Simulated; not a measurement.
# Se4HgIn2, PBE: a self-consistent calculation at fixed positions

Program: an electronic-structure code (development build), plane waves with its own PAW datasets. The cell is disordered. It was generated, and needn't be a real material.

## Input

Lengths are in Å, energies in eV and positions fractional. Keys for the starting density, mixing and convergence are left out.

```yaml
crystal:
  lattice:
    - [7.00138, 0.073205, -2.077523]
    - [0.822959, 5.800573, -1.595469]
    - [-0.157826, 0.322276, 5.264451]
  atoms:
    - { symbol: Se, position: [0.565847, 0.327966, 0.536429] }
    - { symbol: Se, position: [0.209146, 0.80334, 0.496753] }
    - { symbol: Se, position: [0.766402, 0.837904, 0.503852] }
    - { symbol: Se, position: [0.069708, 0.02324, 0.988843] }
    - { symbol: Hg, position: [0.137817, 0.329871, 0.547599] }
    - { symbol: In, position: [0.903401, 0.557654, 0.997721] }
    - { symbol: In, position: [0.432926, 0.611524, 0.047261] }
kpoints:
  mp_grid: { grid: [3, 3, 4], shift: [0.5, 0.0, 0.0] }
magnetization:
  spin_polarized: false
scf:
  occupations: { method: fermi_dirac }
  lower_state_search: "off"
hamiltonian:
  pseudopotentials: { kind: paw }
  xc: pbe
basis:
  ecutwfc: 420
```

## Result

- Free energy: -46884.0282 eV per cell, -6697.7183 eV per atom (its zero depends on the PAW datasets)
- Energy extrapolated to zero smearing: -46883.9386 eV per cell
- Valence electrons: 110
- k-points at the start of the run: 19
- Spin: not polarised

Electrons near each atom are the smooth valence density's integral over a sphere (radii in Å: Se 1.40, Hg 1.40, In 1.40). The spheres may overlap, only waves up to 11 Å⁻¹ are summed, and the values aren't ionic charges.

| Atom | Electrons |
|---|---|
| Se 1 | 14.67 |
| Se 2 | 14.69 |
| Se 3 | 14.65 |
| Se 4 | 14.69 |
| Hg 5 | 18.46 |
| In 6 | 11.26 |
| In 7 | 11.23 |

Long-wave Fourier components of the smooth valence density, as the integral over the cell of the density times exp(-iG·r), in electrons:

| h k l | d, Å | Re | Im |
|---|---|---|---|
| 1 0 0 | 6.849 | 15.7 | -11.8 |
| 0 1 0 | 5.862 | -7.34 | 6.49 |
| 0 0 1 | 4.955 | -22.8 | 6.12 |
| 1 1 0 | 4.856 | 8.47 | -0.45 |
| 1 0 -1 | 4.685 | 7.83 | -1.57 |
| 1 1 -1 | 4.219 | 13.5 | -18.8 |
| 1 -1 0 | 4.137 | 18.3 | -3.00 |
| 0 1 -1 | 4.104 | -9.27 | 8.74 |
| 1 0 1 | 3.568 | 8.91 | 5.06 |
| 0 1 1 | 3.529 | 7.14 | 6.53 |
| 2 0 0 | 3.425 | 0.02 | -20.5 |
| 2 0 -1 | 3.279 | 22.9 | 28.6 |
| 1 -1 -1 | 3.277 | 2.41 | -4.09 |
| 2 1 -1 | 3.234 | 20.7 | 0.71 |

This state isn't known to be the ground state.
